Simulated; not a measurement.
# S4Sb4I4, r2SCAN: a self-consistent calculation at fixed positions

Program: an electronic-structure code (development build), plane waves with its own PAW datasets. The cell is strained, with displaced atoms. It was generated, and needn't be a real material.

## Input

Lengths are in Å, energies in eV and positions fractional. Keys for the starting density, mixing and convergence are left out.

```yaml
crystal:
  lattice:
    - [8.518445, 0.002589, 0.009699]
    - [0.00308, 10.166502, 0.027594]
    - [0.004752, 0.011366, 4.217008]
  atoms:
    - { symbol: S, position: [0.849287, 0.080614, 0.252764] }
    - { symbol: S, position: [0.14055, 0.939767, 0.74497] }
    - { symbol: S, position: [0.322699, 0.455513, 0.237871] }
    - { symbol: S, position: [0.65003, 0.541418, 0.763668] }
    - { symbol: Sb, position: [0.100841, 0.120609, 0.267447] }
    - { symbol: Sb, position: [0.878184, 0.871379, 0.756195] }
    - { symbol: Sb, position: [0.629131, 0.381433, 0.286944] }
    - { symbol: Sb, position: [0.393336, 0.602408, 0.787208] }
    - { symbol: I, position: [0.519128, 0.816626, 0.286183] }
    - { symbol: I, position: [0.468966, 0.15367, 0.753551] }
    - { symbol: I, position: [0.004638, 0.678775, 0.228009] }
    - { symbol: I, position: [0.992791, 0.302256, 0.774797] }
kpoints:
  mp_grid: { grid: [2, 2, 4], shift: [0.5, 0.5, 0.5] }
magnetization:
  spin_polarized: false
scf:
  occupations: { method: fermi_dirac }
  lower_state_search: "off"
hamiltonian:
  pseudopotentials: { kind: paw }
  xc: r2scan
basis:
  ecutwfc: 500
```

## Result

- Free energy: -59733.9971 eV per cell, -4977.8331 eV per atom (its zero depends on the PAW datasets)
- Energy extrapolated to zero smearing: -59733.9967 eV per cell
- Valence electrons: 152
- k-points at the start of the run: 8
- Spin: not polarised

Electrons near each atom are the smooth valence density's integral over a sphere (radii in Å: S 1.32, Sb 1.40, I 1.40). The spheres may overlap, only waves up to 11 Å⁻¹ are summed, and the values aren't ionic charges.

| Atom | Electrons |
|---|---|
| S 1 | 5.45 |
| S 2 | 5.35 |
| S 3 | 5.25 |
| S 4 | 5.44 |
| Sb 5 | 13.13 |
| Sb 6 | 12.89 |
| Sb 7 | 12.77 |
| Sb 8 | 13.07 |
| I 9 | 15.07 |
| I 10 | 15.03 |
| I 11 | 15.07 |
| I 12 | 15.12 |

Long-wave Fourier components of the smooth valence density, as the integral over the cell of the density times exp(-iG·r), in electrons:

| h k l | d, Å | Re | Im |
|---|---|---|---|
| 0 1 0 | 10.166 | 1.34 | -0.60 |
| 1 0 0 | 8.518 | 2.09 | 1.55 |
| 1 1 0 | 6.531 | 11.0 | -3.41 |
| 1 -1 0 | 6.527 | 15.9 | 2.68 |
| 0 2 0 | 5.083 | -16.2 | -5.28 |
| 1 2 0 | 4.366 | -33.0 | -3.18 |
| 1 -2 0 | 4.364 | 16.0 | -3.05 |
| 2 0 0 | 4.259 | 49.8 | 1.77 |
| 0 0 1 | 4.217 | 0.83 | 0.35 |
| 2 1 0 | 3.929 | -10.1 | 2.68 |
| 2 -1 0 | 3.928 | 19.5 | -0.48 |
| 0 1 1 | 3.903 | 6.62 | 3.71 |
| 0 1 -1 | 3.888 | -14.1 | -1.49 |
| 1 0 1 | 3.783 | 7.36 | -4.87 |

This state isn't known to be the ground state.
